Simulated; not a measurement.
# TaO6Eu2Tb, PBE: a self-consistent calculation at fixed positions

Program: an electronic-structure code (development build), plane waves with its own PAW datasets. The cell is a known structure type with other elements put in, at an estimated volume. It was generated, and needn't be a real material.

## Input

Lengths are in Å, energies in eV and positions fractional. Keys for the starting density, mixing and convergence are left out.

```yaml
crystal:
  lattice:
    - [0.0, 5.9498148, 0.0]
    - [5.9498148, 0.0, 0.0]
    - [2.9749074, 2.9749074, -4.21644606]
  atoms:
    - { symbol: Ta, position: [0.5, 0.5, 0.0] }
    - { symbol: O, position: [0.292, 0.242, 0.0] }
    - { symbol: O, position: [0.242, 0.708, 0.0] }
    - { symbol: O, position: [0.708, 0.758, 0.0] }
    - { symbol: O, position: [0.758, 0.292, 0.0] }
    - { symbol: Eu, position: [0.75, 0.25, 0.5] }
    - { symbol: Eu, position: [0.25, 0.75, 0.5] }
    - { symbol: O, position: [0.271, 0.271, 0.458] }
    - { symbol: O, position: [0.729, 0.729, 0.542] }
    - { symbol: Tb, position: [0.0, 0.0, 0.0] }
kpoints:
  mp_grid: { grid: [4, 4, 4], shift: [0.0, 0.0, 0.5] }
magnetization:
  spin_polarized: true
scf:
  occupations: { method: fermi_dirac, width: 0.0343 }
hamiltonian:
  pseudopotentials: { kind: paw }
  xc: pbe
basis:
  ecutwfc: 420
```

## Result

- Free energy: -40828.8338 eV per cell, -4082.8834 eV per atom (its zero depends on the PAW datasets)
- Energy extrapolated to zero smearing: -40828.8337 eV per cell
- Valence electrons: 102
- k-points at the start of the run: 32 (the crystal's symmetry wasn't imposed)
- Spin: collinear
- Total spin moment of the cell: about 8.0 μB

Electrons near each atom are the smooth valence density's integral over a sphere (radii in Å: Ta 1.40, O 0.95, Eu 1.40, Tb 1.40). The spheres may overlap, only waves up to 11 Å⁻¹ are summed, and the values aren't ionic charges. The spin moments are the program's own, from other spheres that don't overlap.

| Atom | Electrons | Spin moment, μB |
|---|---|---|
| Ta 1 | 12.20 | 0.01 |
| O 2 | 5.73 | -0.03 |
| O 3 | 5.73 | -0.03 |
| O 4 | 5.73 | -0.03 |
| O 5 | 5.73 | -0.03 |
| Eu 6 | 14.73 | 6.82 |
| Eu 7 | 14.73 | 6.82 |
| O 8 | 5.74 | -0.02 |
| O 9 | 5.74 | -0.02 |
| Tb 10 | 17.00 | -5.76 |

Long-wave Fourier components of the smooth valence density, as its integral over the cell times exp(-iG·r), in electrons:

| h k l | d, Å | Re | Im |
|---|---|---|---|
| 0 1 0 | 4.862 | 1.90 | 0.00 |
| 0 1 1 | 4.862 | 1.90 | 0.00 |
| 1 0 0 | 4.862 | 1.90 | 0.00 |
| 1 0 1 | 4.862 | 1.90 | 0.00 |
| 0 0 1 | 4.216 | 9.36 | 0.00 |
| 1 1 1 | 4.207 | 8.66 | 0.00 |
| 1 -1 0 | 4.207 | 8.66 | 0.00 |
| 1 1 0 | 2.978 | 28.4 | 0.00 |
| 1 1 2 | 2.978 | 28.4 | 0.00 |
| 1 -1 1 | 2.978 | 28.4 | 0.00 |
| 1 -1 -1 | 2.978 | 28.4 | 0.00 |
| 0 2 1 | 2.975 | 29.6 | 0.00 |
| 2 0 1 | 2.975 | 29.6 | 0.00 |
| 0 1 2 | 2.542 | 6.25 | 0.00 |

This state isn't known to be the ground state. An open f shell has many self-consistent states, and a run often ends in a higher one.
